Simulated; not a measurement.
# Cl6Y4F2, a composed functional: a self-consistent calculation at fixed positions

Program: an electronic-structure code (development build), plane waves with its own PAW datasets. The cell is a known structure type with other elements put in, at an estimated volume, with no exact symmetry. It was generated, and needn't be a real material.

## Input

Lengths are in Å, energies in eV and positions fractional. Keys for the starting density, mixing and convergence are left out.

```yaml
crystal:
  lattice:
    - [-0.0477804, 3.78512401, -0.10945065]
    - [7.883049, -1.98703194, 0.15284051]
    - [-3.01863441, 2.18096823, -9.14630812]
  atoms:
    - { symbol: Cl, position: [0.756616, 0.655474, 0.118741] }
    - { symbol: Cl, position: [0.229735, 0.329584, 0.886895] }
    - { symbol: Cl, position: [0.945607, 0.62469, 0.726148] }
    - { symbol: Cl, position: [0.067499, 0.36468, 0.26504] }
    - { symbol: Cl, position: [0.653283, 0.820418, 0.490744] }
    - { symbol: Cl, position: [0.347953, 0.184452, 0.510752] }
    - { symbol: "Y", position: [0.141989, 0.97725, 0.702365] }
    - { symbol: "Y", position: [0.870808, 0.025086, 0.291854] }
    - { symbol: F, position: [0.576183, 0.985683, 0.83209] }
    - { symbol: F, position: [0.463441, 0.006558, 0.167062] }
    - { symbol: "Y", position: [0.389895, 0.76388, 0.942712] }
    - { symbol: "Y", position: [0.594577, 0.220178, 0.053236] }
kpoints:
  mp_grid: { grid: [5, 3, 2], shift: [0.5, 0.0, 0.5] }
magnetization:
  spin_polarized: false
scf:
  occupations: { method: methfessel_paxton, width: 0.0351 }
  lower_state_search: "off"
hamiltonian:
  pseudopotentials: { kind: paw }
  xc: { exchange: r2scan, correlation: pbesol }
basis:
  ecutwfc: 500
```

## Result

- Free energy: -23633.3662 eV per cell, -1969.4472 eV per atom (its zero depends on the PAW datasets)
- Energy extrapolated to zero smearing: -23633.3667 eV per cell
- Valence electrons: 100
- k-points at the start of the run: 15
- Spin: not polarised

Electrons near each atom are the smooth valence density's integral over a sphere (radii in Å: Cl 1.28, Y 1.40, F 0.96). The spheres may overlap, only waves up to 11 Å⁻¹ are summed, and the values aren't ionic charges.

| Atom | Electrons |
|---|---|
| Cl 1 | 6.30 |
| Cl 2 | 6.32 |
| Cl 3 | 6.29 |
| Cl 4 | 6.31 |
| Cl 5 | 6.31 |
| Cl 6 | 6.30 |
| Y 7 | 8.89 |
| Y 8 | 8.90 |
| F 9 | 6.84 |
| F 10 | 6.85 |
| Y 11 | 8.85 |
| Y 12 | 8.90 |

Long-wave Fourier components of the smooth valence density, as its integral over the cell times exp(-iG·r), in electrons:

| h k l | d, Å | Re | Im |
|---|---|---|---|
| 0 0 1 | 9.043 | 14.9 | 0.00 |
| 0 1 0 | 7.434 | 24.6 | -0.35 |
| 0 1 -1 | 6.953 | 6.04 | -0.10 |
| 0 1 1 | 5.002 | -13.0 | -0.41 |
| 0 1 -2 | 4.577 | -6.84 | -0.15 |
| 0 0 2 | 4.521 | -5.77 | -0.93 |
| 0 2 -1 | 3.912 | -4.44 | -0.88 |
| 0 2 0 | 3.717 | 1.22 | -1.12 |
| 1 -1 1 | 3.693 | -5.75 | 0.61 |
| 1 0 0 | 3.604 | -8.57 | 0.26 |
| 1 0 1 | 3.569 | -1.18 | 0.68 |
| 1 -1 0 | 3.504 | -4.14 | 1.58 |
| 0 2 -2 | 3.477 | -18.2 | 0.96 |
| 0 1 2 | 3.404 | -5.78 | -0.30 |

This state isn't known to be the ground state.
